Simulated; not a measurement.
# Se8Ho4Cu2K2, PBE: a self-consistent calculation at fixed positions

Program: an electronic-structure code (development build), plane waves with its own PAW datasets. The cell is strained, with displaced atoms. It was generated, and needn't be a real material.

## Input

Lengths are in Å, energies in eV and positions fractional. Keys for the starting density, mixing and convergence are left out.

```yaml
crystal:
  lattice:
    - [4.122861, 0.031103, 0.027548]
    - [2.008848, -6.990935, 0.21891]
    - [-0.095872, 0.422287, -13.995907]
  atoms:
    - { symbol: Se, position: [0.445288, 0.108985, 0.746899] }
    - { symbol: Se, position: [0.557584, 0.881809, 0.245653] }
    - { symbol: Se, position: [0.009421, 0.997894, 0.004261] }
    - { symbol: Se, position: [0.005031, 0.008865, 0.507715] }
    - { symbol: Se, position: [0.74397, 0.530753, 0.892125] }
    - { symbol: Se, position: [0.253793, 0.482147, 0.397423] }
    - { symbol: Se, position: [0.263933, 0.464079, 0.106152] }
    - { symbol: Se, position: [0.755981, 0.514707, 0.612437] }
    - { symbol: Ho, position: [0.632521, 0.748818, 0.074804] }
    - { symbol: Ho, position: [0.337403, 0.287337, 0.571249] }
    - { symbol: Ho, position: [0.356473, 0.261155, 0.937313] }
    - { symbol: Ho, position: [0.65223, 0.716632, 0.436596] }
    - { symbol: Cu, position: [0.8425, 0.31651, 0.750646] }
    - { symbol: Cu, position: [0.161177, 0.687237, 0.253358] }
    - { symbol: K, position: [0.100928, 0.781388, 0.74982] }
    - { symbol: K, position: [0.884723, 0.234838, 0.24061] }
kpoints:
  mp_grid: { grid: [5, 3, 2], shift: [0.0, 0.5, 0.0] }
magnetization:
  spin_polarized: false
scf:
  occupations: { method: fermi_dirac }
  lower_state_search: "off"
hamiltonian:
  pseudopotentials: { kind: paw }
  xc: pbe
basis:
  ecutwfc: 420
```

## Result

- Free energy: -105367.7572 eV per cell, -6585.4848 eV per atom (its zero depends on the PAW datasets)
- Energy extrapolated to zero smearing: -105366.4010 eV per cell
- Valence electrons: 268
- k-points at the start of the run: 16
- Spin: not polarised

Electrons near each atom are the smooth valence density's integral over a sphere (radii in Å: Se 1.40, Ho 1.40, Cu 1.40, K 1.40). The spheres may overlap, only waves up to 11 Å⁻¹ are summed, and the values aren't ionic charges.

| Atom | Electrons |
|---|---|
| Se 1 | 15.13 |
| Se 2 | 15.23 |
| Se 3 | 15.06 |
| Se 4 | 15.00 |
| Se 5 | 15.09 |
| Se 6 | 15.22 |
| Se 7 | 15.14 |
| Se 8 | 15.24 |
| Ho 9 | 19.01 |
| Ho 10 | 19.04 |
| Ho 11 | 18.93 |
| Ho 12 | 18.97 |
| Cu 13 | 18.56 |
| Cu 14 | 18.52 |
| K 15 | 7.86 |
| K 16 | 7.85 |

Long-wave Fourier components of the smooth valence density, as its integral over the cell times exp(-iG·r), in electrons:

| h k l | d, Å | Re | Im |
|---|---|---|---|
| 0 0 1 | 13.976 | 0.23 | 0.77 |
| 0 1 0 | 6.997 | -28.1 | -0.55 |
| 0 0 2 | 6.988 | 11.3 | -7.10 |
| 0 1 -1 | 6.411 | -54.8 | -0.05 |
| 0 1 1 | 6.112 | 67.6 | -0.94 |
| 0 1 -2 | 5.098 | 3.24 | 1.09 |
| 0 1 2 | 4.803 | -2.92 | -5.70 |
| 0 0 3 | 4.659 | -1.27 | -0.91 |
| 0 1 -3 | 3.989 | -18.0 | -3.28 |
| 1 0 0 | 3.971 | -10.6 | -1.99 |
| 1 1 0 | 3.938 | -22.9 | -3.06 |
| 1 0 1 | 3.823 | -25.1 | 2.84 |
| 1 1 -1 | 3.820 | -24.1 | 1.12 |
| 1 0 -1 | 3.817 | 17.1 | -2.62 |

This state isn't known to be the ground state.
